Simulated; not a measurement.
# C2Cs2, r2SCAN: a self-consistent calculation at fixed positions

Program: an electronic-structure code (development build), plane waves with its own PAW datasets. The cell is a crystal's, with a point defect. It was generated, and needn't be a real material.

## Input

Lengths are in Å, energies in eV and positions fractional. Keys for the starting density, mixing and convergence are left out.

```yaml
crystal:
  lattice:
    - [5.441879, 0.072175, 0.079859]
    - [-2.658434, 4.632108, -0.122331]
    - [0.074176, -0.088377, 5.171726]
  atoms:
    - { symbol: C, position: [0.995041, 0.002655, 0.363159] }
    - { symbol: C, position: [0.00548, 0.997207, 0.629253] }
    - { symbol: Cs, position: [0.325514, 0.666291, 0.265243] }
    - { symbol: Cs, position: [0.65827, 0.331138, 0.722685] }
kpoints:
  mp_grid: { grid: [4, 4, 4], shift: [0.0, 0.5, 0.0] }
magnetization:
  spin_polarized: false
scf:
  occupations: { method: fermi_dirac, width: 0.0201 }
  lower_state_search: "off"
hamiltonian:
  pseudopotentials: { kind: paw }
  xc: r2scan
basis:
  ecutwfc: 500
```

## Result

- Free energy: -11873.2908 eV per cell, -2968.3227 eV per atom (its zero depends on the PAW datasets)
- Energy extrapolated to zero smearing: -11873.2908 eV per cell
- Valence electrons: 26
- k-points at the start of the run: 32
- Spin: not polarised

Electrons near each atom are the smooth valence density's integral over a sphere (radii in Å: C 1.06, Cs 1.40). The spheres may overlap, only waves up to 11 Å⁻¹ are summed, and the values aren't ionic charges.

| Atom | Electrons |
|---|---|
| C 1 | 3.87 |
| C 2 | 3.87 |
| Cs 3 | 6.69 |
| Cs 4 | 6.69 |

Long-wave Fourier components of the smooth valence density, as its integral over the cell times exp(-iG·r), in electrons:

| h k l | d, Å | Re | Im |
|---|---|---|---|
| 0 0 1 | 5.168 | -6.18 | -0.17 |
| 1 0 0 | 4.756 | 1.42 | -0.29 |
| 0 1 0 | 4.665 | 1.51 | -0.04 |
| 1 -1 0 | 4.644 | 1.44 | -0.24 |
| 1 -1 1 | 3.530 | 4.01 | 0.52 |
| 0 1 -1 | 3.525 | -9.87 | 0.27 |
| 1 0 1 | 3.513 | -9.68 | -0.63 |
| 1 0 -1 | 3.486 | 3.55 | 0.18 |
| 0 1 1 | 3.403 | 3.47 | 0.23 |
| 1 -1 -1 | 3.382 | -9.59 | 0.07 |
| 1 1 0 | 2.732 | 8.94 | 0.27 |
| 2 -1 0 | 2.719 | 8.83 | 0.42 |
| 1 -2 0 | 2.668 | 8.50 | 0.14 |
| 0 0 2 | 2.584 | -4.37 | -0.32 |

This state isn't known to be the ground state.
